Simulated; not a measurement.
# La2, PBEsol: a self-consistent calculation at fixed positions

Program: an electronic-structure code (development build), plane waves with its own PAW datasets. The cell is a known structure type with other elements put in, at an estimated volume. It was generated, and needn't be a real material.

## Input

Lengths are in Å, energies in eV and positions fractional. Keys for the starting density, mixing and convergence are left out.

```yaml
crystal:
  lattice:
    - [4.393849, 0.0, 0.0]
    - [-2.196924, 3.805185, 0.0]
    - [0.0, 0.0, 7.187154]
  atoms:
    - { symbol: La, position: [0.3333, 0.6667, 0.25] }
    - { symbol: La, position: [0.6666, 0.3333, 0.75] }
kpoints:
  mp_grid: { grid: [5, 5, 3], shift: [0.0, 0.0, 0.0] }
magnetization:
  spin_polarized: false
scf:
  occupations: { method: fermi_dirac }
  lower_state_search: "off"
hamiltonian:
  pseudopotentials: { kind: paw }
  xc: pbesol
basis:
  ecutwfc: 420
```

## Result

- Free energy: -12320.9825 eV per cell, -6160.4912 eV per atom (its zero depends on the PAW datasets)
- Energy extrapolated to zero smearing: -12320.8733 eV per cell
- Valence electrons: 22
- k-points at the start of the run: 18
- Spin: not polarised

Electrons near each atom are the smooth valence density's integral over a sphere (radii in Å: La 1.40). The spheres may overlap, only waves up to 11 Å⁻¹ are summed, and the values aren't ionic charges.

| Atom | Electrons |
|---|---|
| La 1 | 8.05 |
| La 2 | 8.05 |

Long-wave Fourier components of the smooth valence density, as its integral over the cell times exp(-iG·r), in electrons:

| h k l | d, Å | Re | Im |
|---|---|---|---|
| 0 1 0 | 3.805 | -5.46 | 0.00 |
| 1 0 0 | 3.805 | -5.46 | 0.00 |
| 1 -1 0 | 3.805 | -5.46 | 0.00 |
| 0 0 2 | 3.594 | -10.1 | 0.00 |
| 0 1 1 | 3.363 | 8.05 | 0.00 |
| 0 1 -1 | 3.363 | -8.05 | 0.00 |
| 1 0 1 | 3.363 | -8.05 | 0.00 |
| 1 0 -1 | 3.363 | 8.05 | 0.00 |
| 1 -1 1 | 3.363 | 8.05 | 0.00 |
| 1 -1 -1 | 3.363 | -8.05 | 0.00 |
| 0 1 2 | 2.613 | 3.18 | 0.00 |
| 0 1 -2 | 2.613 | 3.18 | 0.00 |
| 1 0 2 | 2.613 | 3.18 | 0.00 |
| 1 0 -2 | 2.613 | 3.18 | 0.00 |

This state isn't known to be the ground state.
